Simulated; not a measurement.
# Bi2CaC2O8, PBEsol: a self-consistent calculation at fixed positions

Program: an electronic-structure code (development build), plane waves with its own PAW datasets. The cell is a slab in vacuum. It was generated, and needn't be a real material.

## Input

Lengths are in Å, energies in eV and positions fractional. Keys for the starting density, mixing and convergence are left out.

```yaml
crystal:
  lattice:
    - [11.262932, 0.0, 0.0]
    - [0.693799, -3.792793, 0.0]
    - [0.0, 0.0, 20.43205417]
  atoms:
    - { symbol: Bi, position: [0.648023, 0.683936, 0.51663055] }
    - { symbol: Bi, position: [0.382974, 0.310765, 0.43535609] }
    - { symbol: Ca, position: [0.006818, 0.450706, 0.46818113] }
    - { symbol: C, position: [0.21151, 0.911872, 0.54509053] }
    - { symbol: C, position: [0.881047, 0.019349, 0.57809836] }
    - { symbol: O, position: [0.493066, 0.711147, 0.42642485] }
    - { symbol: O, position: [0.555318, 0.219805, 0.51645693] }
    - { symbol: O, position: [0.154973, 0.917588, 0.4929711] }
    - { symbol: O, position: [0.130726, 0.950149, 0.41601299] }
    - { symbol: O, position: [0.890413, 0.032878, 0.44173407] }
    - { symbol: O, position: [0.901924, 0.034744, 0.5160163] }
    - { symbol: O, position: [0.331692, 0.879824, 0.53635927] }
    - { symbol: O, position: [0.767682, 0.064377, 0.58398701] }
kpoints:
  mp_grid: { grid: [2, 5, 1], shift: [0.0, 0.5, 0.0] }
magnetization:
  spin_polarized: false
scf:
  occupations: { method: fermi_dirac, width: 0.0292 }
  lower_state_search: "off"
hamiltonian:
  pseudopotentials: { kind: paw }
  xc: pbesol
efield:
  axis: 3
  dipole_correction: true
basis:
  ecutwfc: 420
```

## Result

- Free energy: -31242.4587 eV per cell, -2403.2661 eV per atom (its zero depends on the PAW datasets)
- Energy extrapolated to zero smearing: -31242.4587 eV per cell
- Valence electrons: 96
- k-points at the start of the run: 6
- Spin: not polarised

Electrons near each atom are the smooth valence density's integral over a sphere (radii in Å: Bi 1.40, Ca 1.40, C 1.06, O 0.95). The spheres may overlap, only waves up to 11 Å⁻¹ are summed, and the values aren't ionic charges.

| Atom | Electrons |
|---|---|
| Bi 1 | 12.58 |
| Bi 2 | 12.52 |
| Ca 3 | 8.48 |
| C 4 | 4.99 |
| C 5 | 5.10 |
| O 6 | 5.53 |
| O 7 | 5.57 |
| O 8 | 6.00 |
| O 9 | 5.44 |
| O 10 | 5.53 |
| O 11 | 6.00 |
| O 12 | 5.74 |
| O 13 | 5.91 |

Long-wave Fourier components of the smooth valence density, as its integral over the cell times exp(-iG·r), in electrons:

| h k l | d, Å | Re | Im |
|---|---|---|---|
| 0 0 1 | 20.432 | -89.8 | -5.69 |
| 1 0 0 | 11.079 | -2.73 | 0.76 |
| 0 0 2 | 10.216 | 73.1 | 9.79 |
| 1 0 1 | 9.739 | -5.88 | 0.36 |
| 1 0 -1 | 9.739 | 11.1 | -2.27 |
| 1 0 2 | 7.510 | 12.2 | -0.21 |
| 1 0 -2 | 7.510 | -16.6 | 3.25 |
| 0 0 3 | 6.811 | -50.3 | -11.2 |
| 1 0 3 | 5.802 | -14.7 | -1.63 |
| 1 0 -3 | 5.802 | 17.8 | -3.05 |
| 2 0 0 | 5.540 | 5.25 | 4.30 |
| 2 0 1 | 5.346 | -3.54 | -11.4 |
| 2 0 -1 | 5.346 | -6.96 | 5.14 |
| 0 0 4 | 5.108 | 27.0 | 9.72 |

This state isn't known to be the ground state.
